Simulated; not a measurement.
# Sn6Ni6Co6, PBE: a self-consistent calculation at fixed positions

Program: an electronic-structure code (development build), plane waves with its own PAW datasets. The cell is a slab in vacuum. It was generated, and needn't be a real material.

## Input

Lengths are in Å, energies in eV and positions fractional. Keys for the starting density, mixing and convergence are left out.

```yaml
crystal:
  lattice:
    - [7.101996, 0.0, 0.0]
    - [-0.195266, -5.150099, 0.0]
    - [0.0, 0.0, 16.970249]
  atoms:
    - { symbol: Sn, position: [0.589186, 0.260062, 0.059125] }
    - { symbol: Sn, position: [0.099746, 0.288956, 0.182045] }
    - { symbol: Sn, position: [0.604943, 0.305978, 0.30628] }
    - { symbol: Sn, position: [0.914591, 0.758993, 0.060034] }
    - { symbol: Sn, position: [0.427174, 0.784197, 0.187527] }
    - { symbol: Sn, position: [0.930817, 0.805933, 0.302697] }
    - { symbol: Ni, position: [0.580865, 0.758036, 0.061032] }
    - { symbol: Ni, position: [0.094716, 0.793639, 0.185553] }
    - { symbol: Ni, position: [0.597394, 0.808913, 0.305283] }
    - { symbol: Ni, position: [0.922821, 0.253431, 0.061845] }
    - { symbol: Ni, position: [0.432922, 0.294107, 0.182593] }
    - { symbol: Ni, position: [0.937348, 0.304699, 0.305475] }
    - { symbol: Co, position: [0.255035, 0.01312, 0.061133] }
    - { symbol: Co, position: [0.764154, 0.042333, 0.18317] }
    - { symbol: Co, position: [0.259276, 0.052623, 0.307185] }
    - { symbol: Co, position: [0.252273, 0.517452, 0.063222] }
    - { symbol: Co, position: [0.763989, 0.530033, 0.184307] }
    - { symbol: Co, position: [0.266415, 0.548663, 0.305738] }
kpoints:
  mp_grid: { grid: [3, 4, 1], shift: [0.5, 0.0, 0.0] }
magnetization:
  spin_polarized: false
scf:
  occupations: { method: fermi_dirac }
  lower_state_search: "off"
hamiltonian:
  pseudopotentials: { kind: paw }
  xc: pbe
basis:
  ecutwfc: 420
```

## Result

- Free energy: -101932.9004 eV per cell, -5662.9389 eV per atom (its zero depends on the PAW datasets)
- Energy extrapolated to zero smearing: -101932.5016 eV per cell
- Valence electrons: 294
- k-points at the start of the run: 7
- Spin: not polarised

Electrons near each atom are the smooth valence density's integral over a sphere (radii in Å: Sn 1.40, Ni 1.38, Co 1.39). The spheres may overlap, only waves up to 11 Å⁻¹ are summed, and the values aren't ionic charges.

| Atom | Electrons |
|---|---|
| Sn 1 | 12.56 |
| Sn 2 | 12.78 |
| Sn 3 | 12.56 |
| Sn 4 | 12.54 |
| Sn 5 | 12.75 |
| Sn 6 | 12.64 |
| Ni 7 | 17.83 |
| Ni 8 | 18.21 |
| Ni 9 | 17.88 |
| Ni 10 | 17.87 |
| Ni 11 | 18.17 |
| Ni 12 | 17.88 |
| Co 13 | 16.56 |
| Co 14 | 16.87 |
| Co 15 | 16.56 |
| Co 16 | 16.60 |
| Co 17 | 16.88 |
| Co 18 | 16.59 |

Long-wave Fourier components of the smooth valence density, as its integral over the cell times exp(-iG·r), in electrons:

| h k l | d, Å | Re | Im |
|---|---|---|---|
| 0 0 1 | 16.970 | 95.4 | -216 |
| 0 0 2 | 8.485 | -67.3 | -73.3 |
| 1 0 0 | 7.097 | 0.57 | -3.02 |
| 1 0 1 | 6.547 | -1.70 | -1.09 |
| 1 0 -1 | 6.547 | 1.32 | 0.72 |
| 0 0 3 | 5.657 | 28.1 | -7.80 |
| 1 0 2 | 5.444 | 0.79 | -1.91 |
| 1 0 -2 | 5.444 | -3.37 | -1.42 |
| 0 1 0 | 5.150 | 0.08 | -1.16 |
| 0 1 1 | 4.928 | -0.87 | 0.09 |
| 0 1 -1 | 4.928 | 0.93 | -0.56 |
| 1 0 3 | 4.423 | -3.82 | -5.97 |
| 1 0 -3 | 4.423 | 2.32 | -7.78 |
| 0 1 2 | 4.403 | 0.11 | 0.75 |

This state isn't known to be the ground state.
